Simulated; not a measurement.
# Li2PbSiS4, a composed functional: a self-consistent calculation at fixed positions

Program: an electronic-structure code (development build), plane waves with its own PAW datasets. The cell is a known structure type with other elements put in, at an estimated volume, with no exact symmetry. It was generated, and needn't be a real material.

## Input

Lengths are in Å, energies in eV and positions fractional. Keys for the starting density, mixing and convergence are left out.

```yaml
crystal:
  lattice:
    - [-3.27604526, 3.27190025, 3.9584049]
    - [3.2707519, -3.26110251, 3.94495946]
    - [3.30309846, 3.2881557, -3.94938243]
  atoms:
    - { symbol: Li, position: [0.753441, 0.25457, 0.489817] }
    - { symbol: Li, position: [0.252453, 0.740152, 0.485199] }
    - { symbol: Pb, position: [0.52066, 0.501179, 0.016675] }
    - { symbol: Si, position: [0.997759, 0.028175, 0.981999] }
    - { symbol: S, position: [0.336036, 0.339905, 0.385824] }
    - { symbol: S, position: [0.655964, 0.016546, 0.977903] }
    - { symbol: S, position: [0.944823, 0.979793, 0.603258] }
    - { symbol: S, position: [0.038299, 0.641203, 0.010431] }
kpoints:
  mp_grid: { grid: [4, 4, 4], shift: [0.0, 0.5, 0.0] }
magnetization:
  spin_polarized: false
scf:
  occupations: { method: gaussian, width: 0.0246 }
  lower_state_search: "off"
hamiltonian:
  pseudopotentials: { kind: paw }
  xc: { exchange: pbe, correlation: lda }
basis:
  ecutwfc: 420
```

## Result

- Free energy: -16751.1912 eV per cell, -2093.8989 eV per atom (its zero depends on the PAW datasets)
- Energy extrapolated to zero smearing: -16751.1912 eV per cell
- Valence electrons: 48
- k-points at the start of the run: 32
- Spin: not polarised

Electrons near each atom are the smooth valence density's integral over a sphere (radii in Å: Li 1.40, Pb 1.40, Si 1.40, S 1.32). The spheres may overlap, only waves up to 11 Å⁻¹ are summed, and the values aren't ionic charges.

| Atom | Electrons |
|---|---|
| Li 1 | 2.74 |
| Li 2 | 2.78 |
| Pb 3 | 11.77 |
| Si 4 | 3.98 |
| S 5 | 5.47 |
| S 6 | 5.53 |
| S 7 | 5.51 |
| S 8 | 5.32 |

Long-wave Fourier components of the smooth valence density, as its integral over the cell times exp(-iG·r), in electrons:

| h k l | d, Å | Re | Im |
|---|---|---|---|
| 1 0 -1 | 5.057 | -3.78 | 0.93 |
| 1 0 0 | 5.054 | -4.32 | 1.74 |
| 0 1 0 | 5.051 | -4.81 | -0.54 |
| 0 1 -1 | 5.041 | -5.81 | -1.35 |
| 0 0 1 | 4.663 | 9.85 | -1.11 |
| 1 -1 0 | 4.624 | 10.1 | 1.10 |
| 1 1 -1 | 3.952 | 0.96 | -0.57 |
| 1 -1 -1 | 3.287 | 4.76 | -0.26 |
| 1 -1 1 | 3.280 | 2.87 | -1.73 |
| 1 1 0 | 3.016 | 10.9 | 7.44 |
| 1 1 -2 | 3.013 | 11.8 | 8.78 |
| 2 0 -1 | 3.009 | 11.9 | -10.4 |
| 0 2 -1 | 3.000 | 11.8 | -8.32 |
| 0 1 1 | 2.762 | -7.24 | 6.20 |

This state isn't known to be the ground state.
